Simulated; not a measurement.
# Ge2Lu2Au2, r2SCAN: a self-consistent calculation at fixed positions

Program: an electronic-structure code (development build), plane waves with its own PAW datasets. The cell is a known structure type with other elements put in, at an estimated volume, with no exact symmetry. It was generated, and needn't be a real material.

## Input

Lengths are in Å, energies in eV and positions fractional. Keys for the starting density, mixing and convergence are left out.

```yaml
crystal:
  lattice:
    - [4.33023188, -0.0003366, -0.00201268]
    - [-2.16540812, 3.74789452, 0.00125558]
    - [-0.00327123, 0.00046788, 7.02753198]
  atoms:
    - { symbol: Ge, position: [0.253355, 0.687647, 0.288623] }
    - { symbol: Ge, position: [0.733519, 0.341164, 0.785287] }
    - { symbol: Lu, position: [0.01694, 0.055799, 0.026292] }
    - { symbol: Lu, position: [0.01678, 0.003789, 0.5011] }
    - { symbol: Au, position: [0.346063, 0.710457, 0.733757] }
    - { symbol: Au, position: [0.653001, 0.390538, 0.243758] }
kpoints:
  mp_grid: { grid: [5, 5, 3], shift: [0.0, 0.0, 0.5] }
magnetization:
  spin_polarized: false
scf:
  occupations: { method: fermi_dirac, width: 0.0907 }
  lower_state_search: "off"
hamiltonian:
  pseudopotentials: { kind: paw }
  xc: r2scan
basis:
  ecutwfc: 500
```

## Result

- Free energy: -64423.4468 eV per cell, -10737.2411 eV per atom (its zero depends on the PAW datasets)
- Energy extrapolated to zero smearing: -64423.4296 eV per cell
- Valence electrons: 116
- k-points at the start of the run: 38
- Spin: not polarised

Electrons near each atom are the smooth valence density's integral over a sphere (radii in Å: Ge 1.40, Lu 1.40, Au 1.40). The spheres may overlap, only waves up to 11 Å⁻¹ are summed, and the values aren't ionic charges.

| Atom | Electrons |
|---|---|
| Ge 1 | 13.48 |
| Ge 2 | 13.35 |
| Lu 3 | 22.92 |
| Lu 4 | 23.00 |
| Au 5 | 18.16 |
| Au 6 | 18.26 |

Long-wave Fourier components of the smooth valence density, as the integral over the cell of the density times exp(-iG·r), in electrons:

| h k l | d, Å | Re | Im |
|---|---|---|---|
| 0 0 1 | 7.027 | -1.67 | -3.60 |
| 1 -1 0 | 3.750 | 9.13 | -2.79 |
| 1 0 0 | 3.749 | 21.1 | -4.20 |
| 0 1 0 | 3.748 | 13.1 | -1.49 |
| 0 0 2 | 3.514 | -8.65 | -0.55 |
| 1 -1 -1 | 3.309 | 11.8 | 10.8 |
| 1 0 -1 | 3.309 | -0.57 | 9.85 |
| 1 -1 1 | 3.307 | -10.6 | -6.84 |
| 0 1 1 | 3.307 | -5.42 | -9.13 |
| 1 0 1 | 3.307 | 0.57 | 2.68 |
| 0 1 -1 | 3.307 | 2.01 | -13.9 |
| 1 -1 -2 | 2.565 | 47.5 | 17.2 |
| 1 0 -2 | 2.565 | 43.4 | 0.69 |
| 0 1 2 | 2.563 | 45.7 | -16.6 |

This state isn't known to be the ground state.
